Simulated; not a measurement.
# S8Mg8Se, PBE: a self-consistent calculation at fixed positions

Program: an electronic-structure code (development build), plane waves with its own PAW datasets. The cell is a crystal's, with a point defect. It was generated, and needn't be a real material.

## Input

Lengths are in Å, energies in eV and positions fractional. Keys for the starting density, mixing and convergence are left out.

```yaml
crystal:
  lattice:
    - [-0.014628, 5.403167, 5.569429]
    - [7.810245, -0.038851, 2.801624]
    - [5.16683, -0.10081, -5.483247]
  atoms:
    - { symbol: S, position: [0.489545, 0.268605, 0.117305] }
    - { symbol: S, position: [0.01059, 0.246292, 0.13626] }
    - { symbol: S, position: [0.49307, 0.257063, 0.612248] }
    - { symbol: S, position: [0.517989, 0.740335, 0.372654] }
    - { symbol: S, position: [0.00755, 0.218383, 0.647736] }
    - { symbol: S, position: [0.98663, 0.761879, 0.307723] }
    - { symbol: S, position: [0.49103, 0.719187, 0.895473] }
    - { symbol: S, position: [0.997193, 0.739422, 0.866202] }
    - { symbol: Mg, position: [0.026354, 0.991781, 0.002956] }
    - { symbol: Mg, position: [0.500083, 0.004637, 0.00487] }
    - { symbol: Mg, position: [0.992951, 0.987038, 0.500883] }
    - { symbol: Mg, position: [0.008756, 0.503798, 0.250826] }
    - { symbol: Mg, position: [0.514108, 0.988329, 0.516839] }
    - { symbol: Mg, position: [0.501153, 0.519264, 0.242714] }
    - { symbol: Mg, position: [0.000834, 0.488277, 0.765495] }
    - { symbol: Mg, position: [0.480259, 0.495558, 0.754924] }
    - { symbol: Se, position: [0.735135, 0.614472, 0.353671] }
kpoints:
  mp_grid: { grid: [4, 3, 4], shift: [0.0, 0.5, 0.0] }
magnetization:
  spin_polarized: false
scf:
  occupations: { method: fermi_dirac }
  lower_state_search: "off"
hamiltonian:
  pseudopotentials: { kind: paw }
  xc: pbe
basis:
  ecutwfc: 420
```

## Result

- Free energy: -28086.9800 eV per cell, -1652.1753 eV per atom (its zero depends on the PAW datasets)
- Energy extrapolated to zero smearing: -28086.9775 eV per cell
- Valence electrons: 144
- k-points at the start of the run: 26
- Spin: not polarised

Electrons near each atom are the smooth valence density's integral over a sphere (radii in Å: S 1.32, Mg 1.40, Se 1.40). The spheres may overlap, only waves up to 11 Å⁻¹ are summed, and the values aren't ionic charges.

| Atom | Electrons |
|---|---|
| S 1 | 5.41 |
| S 2 | 5.37 |
| S 3 | 5.38 |
| S 4 | 6.09 |
| S 5 | 5.51 |
| S 6 | 5.49 |
| S 7 | 5.51 |
| S 8 | 5.43 |
| Mg 9 | 8.96 |
| Mg 10 | 9.01 |
| Mg 11 | 8.82 |
| Mg 12 | 9.04 |
| Mg 13 | 8.83 |
| Mg 14 | 9.64 |
| Mg 15 | 9.43 |
| Mg 16 | 8.92 |
| Se 17 | 16.43 |

Long-wave Fourier components of the smooth valence density, as its integral over the cell times exp(-iG·r), in electrons:

| h k l | d, Å | Re | Im |
|---|---|---|---|
| 1 0 -1 | 6.619 | -10.7 | -12.6 |
| 0 1 1 | 6.256 | 14.7 | 4.02 |
| 1 1 0 | 6.203 | -7.32 | -10.6 |
| 0 1 0 | 6.192 | -11.8 | 11.4 |
| 1 0 0 | 5.346 | -1.22 | 11.7 |
| 0 0 1 | 4.898 | -4.69 | -11.5 |
| 1 -1 -1 | 4.893 | 1.47 | 11.5 |
| 1 1 -1 | 4.224 | 13.7 | -1.31 |
| 0 2 1 | 4.030 | -12.2 | 6.16 |
| 1 2 0 | 3.803 | 12.0 | 4.05 |
| 1 -1 -2 | 3.760 | -9.92 | -7.40 |
| 2 1 -1 | 3.725 | -10.8 | 10.4 |
| 2 0 -1 | 3.677 | 15.0 | -8.70 |
| 1 1 1 | 3.551 | -3.78 | 10.4 |

This state isn't known to be the ground state.
